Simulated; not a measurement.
# PdH3Eu, PBE: a self-consistent calculation at fixed positions

Program: an electronic-structure code (development build), plane waves with its own PAW datasets. The cell is strained, with displaced atoms. It was generated, and needn't be a real material.

## Input

Lengths are in Å, energies in eV and positions fractional. Keys for the starting density, mixing and convergence are left out.

```yaml
crystal:
  lattice:
    - [3.891153, -0.015088, -0.009132]
    - [-0.015088, 3.880895, -0.018932]
    - [-0.009132, -0.018932, 3.931667]
  atoms:
    - { symbol: Pd, position: [0.995449, 0.999484, 0.990728] }
    - { symbol: H, position: [0.51651, 0.013277, 0.00596] }
    - { symbol: H, position: [0.986948, 0.503535, 0.980633] }
    - { symbol: H, position: [0.010299, 0.010333, 0.501724] }
    - { symbol: Eu, position: [0.491788, 0.512461, 0.490834] }
kpoints:
  mp_grid: { grid: [5, 5, 5], shift: [0.0, 0.0, 0.0] }
magnetization:
  spin_polarized: false
scf:
  occupations: { method: fermi_dirac }
  lower_state_search: "off"
hamiltonian:
  pseudopotentials: { kind: paw }
  xc: pbe
basis:
  ecutwfc: 420
```

## Result

- Free energy: -15782.6322 eV per cell, -3156.5264 eV per atom (its zero depends on the PAW datasets)
- Energy extrapolated to zero smearing: -15782.2091 eV per cell
- Valence electrons: 38
- k-points at the start of the run: 63
- Spin: not polarised

Electrons near each atom are the smooth valence density's integral over a sphere (radii in Å: Pd 1.40, H 0.66, Eu 1.40). The spheres may overlap, only waves up to 11 Å⁻¹ are summed, and the values aren't ionic charges.

| Atom | Electrons |
|---|---|
| Pd 1 | 17.39 |
| H 2 | 0.62 |
| H 3 | 0.62 |
| H 4 | 0.61 |
| Eu 5 | 14.68 |

Long-wave Fourier components of the smooth valence density, as its integral over the cell times exp(-iG·r), in electrons:

| h k l | d, Å | Re | Im |
|---|---|---|---|
| 0 0 1 | 3.932 | 2.89 | 0.20 |
| 1 0 0 | 3.891 | 2.91 | -0.12 |
| 0 1 0 | 3.881 | 2.93 | 0.87 |
| 0 1 -1 | 2.775 | 19.1 | -1.71 |
| 1 0 -1 | 2.772 | 19.2 | -0.32 |
| 1 0 1 | 2.759 | 19.0 | 2.19 |
| 1 -1 0 | 2.759 | 19.1 | 1.38 |
| 0 1 1 | 2.748 | 19.0 | 0.39 |
| 1 1 0 | 2.737 | 19.0 | 0.11 |
| 1 -1 1 | 2.262 | 0.14 | -0.68 |
| 1 1 -1 | 2.257 | 0.07 | 0.54 |
| 1 -1 -1 | 2.254 | 0.05 | -0.80 |
| 1 1 1 | 2.236 | 0.04 | 0.66 |
| 0 0 2 | 1.966 | 14.0 | 1.55 |

This state isn't known to be the ground state.
